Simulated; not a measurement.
# As8Co4, PBE: a self-consistent calculation at fixed positions

Program: an electronic-structure code (development build), plane waves with its own PAW datasets. The cell is a slab in vacuum. It was generated, and needn't be a real material.

## Input

Lengths are in Å, energies in eV and positions fractional. Keys for the starting density, mixing and convergence are left out.

```yaml
crystal:
  lattice:
    - [5.886272, 0.0, 0.0]
    - [0.153821, -5.740285, 0.0]
    - [0.0, 0.0, 15.45481]
  atoms:
    - { symbol: As, position: [0.391806, 0.009883, 0.231717] }
    - { symbol: As, position: [0.924453, 0.256432, 0.260177] }
    - { symbol: As, position: [0.613295, 0.503225, 0.11002] }
    - { symbol: As, position: [0.103901, 0.284739, 0.06968] }
    - { symbol: Co, position: [0.033025, 0.942119, 0.262057] }
    - { symbol: Co, position: [0.521928, 0.373903, 0.241575] }
    - { symbol: Co, position: [0.025784, 0.623355, 0.064963] }
    - { symbol: Co, position: [0.51535, 0.160078, 0.085027] }
    - { symbol: As, position: [0.663643, 0.780303, 0.300979] }
    - { symbol: As, position: [0.184385, 0.5857, 0.22228] }
    - { symbol: As, position: [0.387493, 0.749747, 0.038731] }
    - { symbol: As, position: [0.820709, 0.013915, 0.131747] }
kpoints:
  mp_grid: { grid: [3, 3, 1], shift: [0.0, 0.5, 0.0] }
magnetization:
  spin_polarized: false
scf:
  occupations: { method: fermi_dirac }
  lower_state_search: "off"
hamiltonian:
  pseudopotentials: { kind: paw }
  xc: pbe
basis:
  ecutwfc: 420
```

## Result

- Free energy: -59348.1017 eV per cell, -4945.6751 eV per atom (its zero depends on the PAW datasets)
- Energy extrapolated to zero smearing: -59347.9723 eV per cell
- Valence electrons: 188
- k-points at the start of the run: 5
- Spin: not polarised

Electrons near each atom are the smooth valence density's integral over a sphere (radii in Å: As 1.40, Co 1.39). The spheres may overlap, only waves up to 11 Å⁻¹ are summed, and the values aren't ionic charges.

| Atom | Electrons |
|---|---|
| As 1 | 14.46 |
| As 2 | 14.77 |
| As 3 | 14.65 |
| As 4 | 14.41 |
| Co 5 | 17.78 |
| Co 6 | 17.03 |
| Co 7 | 17.07 |
| Co 8 | 17.25 |
| As 9 | 14.02 |
| As 10 | 14.19 |
| As 11 | 14.19 |
| As 12 | 14.43 |

Long-wave Fourier components of the smooth valence density, as its integral over the cell times exp(-iG·r), in electrons:

| h k l | d, Å | Re | Im |
|---|---|---|---|
| 0 0 1 | 15.455 | 77.0 | -136 |
| 0 0 2 | 7.727 | -42.2 | -67.8 |
| 1 0 0 | 5.884 | -4.33 | -1.21 |
| 0 1 0 | 5.740 | 1.70 | -2.60 |
| 1 0 1 | 5.499 | -0.11 | -6.58 |
| 1 0 -1 | 5.499 | -8.25 | -10.4 |
| 0 1 1 | 5.381 | -15.5 | -11.0 |
| 0 1 -1 | 5.381 | -3.92 | 3.28 |
| 0 0 3 | 5.152 | 4.27 | 3.39 |
| 1 0 2 | 4.681 | -5.22 | -2.40 |
| 1 0 -2 | 4.681 | 0.77 | -12.1 |
| 0 1 2 | 4.608 | -28.7 | 15.1 |
| 0 1 -2 | 4.608 | -2.00 | -1.11 |
| 1 1 0 | 4.165 | 9.84 | 11.0 |

This state isn't known to be the ground state.
